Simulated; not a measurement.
# K4H4, PBE: a self-consistent calculation at fixed positions

Program: an electronic-structure code (development build), plane waves with its own PAW datasets. The cell is strained, with displaced atoms. It was generated, and needn't be a real material.

## Input

Lengths are in Å, energies in eV and positions fractional. Keys for the starting density, mixing and convergence are left out.

```yaml
crystal:
  lattice:
    - [-2.831508, -0.01702, 2.823389]
    - [2.841031, -5.671034, 2.866952]
    - [2.83455, 5.630514, 2.792392]
  atoms:
    - { symbol: K, position: [0.996483, 0.002906, 0.993183] }
    - { symbol: K, position: [0.989035, 0.497863, 0.506252] }
    - { symbol: K, position: [0.496408, 0.004352, 0.507822] }
    - { symbol: K, position: [0.485577, 0.483738, 0.990552] }
    - { symbol: H, position: [0.003145, 0.258963, 0.760741] }
    - { symbol: H, position: [0.988085, 0.754152, 0.252042] }
    - { symbol: H, position: [0.505793, 0.247151, 0.241554] }
    - { symbol: H, position: [0.505392, 0.747956, 0.763413] }
kpoints:
  mp_grid: { grid: [5, 3, 3], shift: [0.0, 0.5, 0.5] }
magnetization:
  spin_polarized: false
scf:
  occupations: { method: fermi_dirac }
  lower_state_search: "off"
hamiltonian:
  pseudopotentials: { kind: paw }
  xc: pbe
basis:
  ecutwfc: 420
```

## Result

- Free energy: -6216.1735 eV per cell, -777.0217 eV per atom (its zero depends on the PAW datasets)
- Energy extrapolated to zero smearing: -6216.1735 eV per cell
- Valence electrons: 40
- k-points at the start of the run: 23
- Spin: not polarised

Electrons near each atom are the smooth valence density's integral over a sphere (radii in Å: K 1.40, H 0.66). The spheres may overlap, only waves up to 11 Å⁻¹ are summed, and the values aren't ionic charges.

| Atom | Electrons |
|---|---|
| K 1 | 7.84 |
| K 2 | 7.83 |
| K 3 | 7.83 |
| K 4 | 7.84 |
| H 5 | 0.62 |
| H 6 | 0.60 |
| H 7 | 0.61 |
| H 8 | 0.61 |

Long-wave Fourier components of the smooth valence density, as its integral over the cell times exp(-iG·r), in electrons:

| h k l | d, Å | Re | Im |
|---|---|---|---|
| 0 1 0 | 6.569 | 0.01 | -1.21 |
| 0 0 1 | 6.506 | 0.23 | 1.42 |
| 0 1 -1 | 5.650 | -0.02 | -0.46 |
| 0 1 1 | 4.007 | 0.09 | -0.70 |
| 0 2 -1 | 3.423 | -0.17 | 0.03 |
| 1 1 0 | 3.419 | -0.20 | 0.65 |
| 1 0 -1 | 3.418 | -0.15 | -0.51 |
| 1 -1 0 | 3.412 | 0.07 | -0.41 |
| 0 1 -2 | 3.396 | 0.16 | -0.58 |
| 1 0 1 | 3.396 | 0.06 | -0.77 |
| 0 2 0 | 3.284 | 18.1 | 0.85 |
| 1 1 -1 | 3.277 | 18.1 | 1.37 |
| 0 0 2 | 3.253 | 18.0 | 0.35 |
| 1 -1 1 | 3.251 | 18.0 | 0.86 |

This state isn't known to be the ground state.
